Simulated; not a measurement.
# ZnPtC6N6, r2SCAN: a self-consistent calculation at fixed positions

Program: an electronic-structure code (development build), plane waves with its own PAW datasets. The cell is strained, with displaced atoms. It was generated, and needn't be a real material.

## Input

Lengths are in Å, energies in eV and positions fractional. Keys for the starting density, mixing and convergence are left out.

```yaml
crystal:
  lattice:
    - [0.00553764, 5.33489257, 5.29829872]
    - [5.21735947, 0.09099844, 5.21283792]
    - [5.33183993, 5.36391223, -0.02348201]
  atoms:
    - { symbol: Zn, position: [0.48216517, 0.51471914, 0.50892565] }
    - { symbol: Pt, position: [0.99779892, 0.00456571, 0.99711327] }
    - { symbol: C, position: [0.19890989, 0.19189828, 0.79934903] }
    - { symbol: C, position: [0.81425316, 0.80731505, 0.19973978] }
    - { symbol: C, position: [0.80103563, 0.22739765, 0.17828681] }
    - { symbol: C, position: [0.18291519, 0.80322203, 0.81051334] }
    - { symbol: C, position: [0.18851037, 0.80749283, 0.19162863] }
    - { symbol: C, position: [0.80631372, 0.18042589, 0.82657333] }
    - { symbol: "N", position: [0.28650751, 0.29033491, 0.71220006] }
    - { symbol: "N", position: [0.69866326, 0.70275774, 0.2983746] }
    - { symbol: "N", position: [0.70458084, 0.31945204, 0.28891799] }
    - { symbol: "N", position: [0.28221016, 0.72347396, 0.69848956] }
    - { symbol: "N", position: [0.31509606, 0.70334707, 0.29015268] }
    - { symbol: "N", position: [0.69021312, 0.31252362, 0.70941856] }
kpoints:
  mp_grid: { grid: [3, 3, 3], shift: [0.0, 0.5, 0.5] }
magnetization:
  spin_polarized: false
scf:
  occupations: { method: fermi_dirac }
  lower_state_search: "off"
hamiltonian:
  pseudopotentials: { kind: paw }
  xc: r2scan
basis:
  ecutwfc: 500
```

## Result

- Free energy: -19671.9802 eV per cell, -1405.1414 eV per atom (its zero depends on the PAW datasets)
- Energy extrapolated to zero smearing: -19671.9802 eV per cell
- Valence electrons: 84
- k-points at the start of the run: 14
- Spin: not polarised

Electrons near each atom are the smooth valence density's integral over a sphere (radii in Å: Zn 1.40, Pt 1.40, C 1.06, N 1.02). The spheres may overlap, only waves up to 11 Å⁻¹ are summed, and the values aren't ionic charges.

| Atom | Electrons |
|---|---|
| Zn 1 | 11.37 |
| Pt 2 | 17.74 |
| C 3 | 5.44 |
| C 4 | 4.66 |
| C 5 | 4.96 |
| C 6 | 5.24 |
| C 7 | 4.49 |
| C 8 | 4.45 |
| N 9 | 5.83 |
| N 10 | 5.32 |
| N 11 | 5.55 |
| N 12 | 5.72 |
| N 13 | 5.24 |
| N 14 | 5.13 |

Long-wave Fourier components of the smooth valence density, as its integral over the cell times exp(-iG·r), in electrons:

| h k l | d, Å | Re | Im |
|---|---|---|---|
| 0 0 1 | 6.162 | 5.26 | 0.80 |
| 1 1 1 | 6.125 | 3.82 | 0.54 |
| 1 0 0 | 6.117 | 4.09 | -1.05 |
| 0 1 0 | 5.986 | 3.28 | 0.90 |
| 1 0 1 | 5.303 | 44.3 | 2.49 |
| 0 1 1 | 5.270 | 43.3 | -1.28 |
| 1 1 0 | 5.266 | 43.3 | -1.74 |
| 1 1 2 | 3.781 | 14.4 | -0.10 |
| 1 0 -1 | 3.765 | 13.3 | 1.32 |
| 2 1 1 | 3.759 | 14.8 | 1.23 |
| 0 1 -1 | 3.714 | 13.9 | -3.36 |
| 1 -1 0 | 3.696 | 14.3 | 0.45 |
| 1 2 1 | 3.687 | 13.4 | -0.79 |
| 2 1 2 | 3.219 | 3.07 | -0.31 |

This state isn't known to be the ground state.
